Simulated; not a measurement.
# TeZrN3O6, a composed functional: a self-consistent calculation at fixed positions

Program: an electronic-structure code (development build), plane waves with its own PAW datasets. The cell is a known structure type with other elements put in, then strained and with its atoms displaced. It was generated, and needn't be a real material.

## Input

Lengths are in Å, energies in eV and positions fractional. Keys for the starting density, mixing and convergence are left out.

```yaml
crystal:
  lattice:
    - [5.185903, 0.018235, 0.011687]
    - [0.018235, 5.090559, -0.081797]
    - [0.011687, -0.081797, 5.076331]
  atoms:
    - { symbol: Te, position: [0.003049, 0.003008, 0.999985] }
    - { symbol: Zr, position: [0.525786, 0.502266, 0.519227] }
    - { symbol: "N", position: [0.014022, 0.473984, 0.492918] }
    - { symbol: "N", position: [0.542438, 0.998292, 0.518131] }
    - { symbol: "N", position: [0.508381, 0.529034, 0.945778] }
    - { symbol: O, position: [0.039304, 0.222024, 0.464314] }
    - { symbol: O, position: [0.003611, 0.738205, 0.4941] }
    - { symbol: O, position: [0.507595, 0.028128, 0.231777] }
    - { symbol: O, position: [0.481566, 0.042229, 0.74497] }
    - { symbol: O, position: [0.19608, 0.485214, 0.021341] }
    - { symbol: O, position: [0.773882, 0.506078, 0.977364] }
kpoints:
  mp_grid: { grid: [4, 4, 4], shift: [0.5, 0.0, 0.0] }
magnetization:
  spin_polarized: false
scf:
  occupations: { method: methfessel_paxton, width: 0.0314 }
  lower_state_search: "off"
hamiltonian:
  pseudopotentials: { kind: paw }
  xc: { exchange: r2scan, correlation: pbe }
basis:
  ecutwfc: 500
```

## Result

- Free energy: -15730.5945 eV per cell, -1430.0540 eV per atom (its zero depends on the PAW datasets)
- Energy extrapolated to zero smearing: -15730.5943 eV per cell
- Valence electrons: 79
- k-points at the start of the run: 32
- Spin: not polarised

Electrons near each atom are the smooth valence density's integral over a sphere (radii in Å: Te 1.40, Zr 1.40, N 1.02, O 0.95). The spheres may overlap, only waves up to 11 Å⁻¹ are summed, and the values aren't ionic charges.

| Atom | Electrons |
|---|---|
| Te 1 | 13.68 |
| Zr 2 | 9.67 |
| N 3 | 5.65 |
| N 4 | 5.75 |
| N 5 | 5.05 |
| O 6 | 5.82 |
| O 7 | 5.71 |
| O 8 | 5.57 |
| O 9 | 6.02 |
| O 10 | 5.41 |
| O 11 | 5.68 |

Long-wave Fourier components of the smooth valence density, as its integral over the cell times exp(-iG·r), in electrons:

| h k l | d, Å | Re | Im |
|---|---|---|---|
| 1 0 0 | 5.186 | 2.48 | 0.59 |
| 0 1 0 | 5.088 | 0.24 | -2.46 |
| 0 0 1 | 5.074 | 0.40 | 1.50 |
| 0 1 -1 | 3.652 | 5.36 | 2.31 |
| 1 1 0 | 3.645 | 1.06 | -0.44 |
| 1 0 1 | 3.635 | 5.36 | -4.47 |
| 1 -1 0 | 3.619 | 4.83 | -1.43 |
| 1 0 -1 | 3.618 | 7.49 | 3.50 |
| 0 1 1 | 3.537 | 3.55 | -1.70 |
| 1 1 -1 | 2.989 | 9.29 | -2.65 |
| 1 -1 1 | 2.984 | 12.0 | 1.59 |
| 1 1 1 | 2.933 | 11.1 | 0.95 |
| 1 -1 -1 | 2.911 | 6.40 | -1.69 |
| 2 0 0 | 2.593 | 28.6 | -6.80 |

This state isn't known to be the ground state.
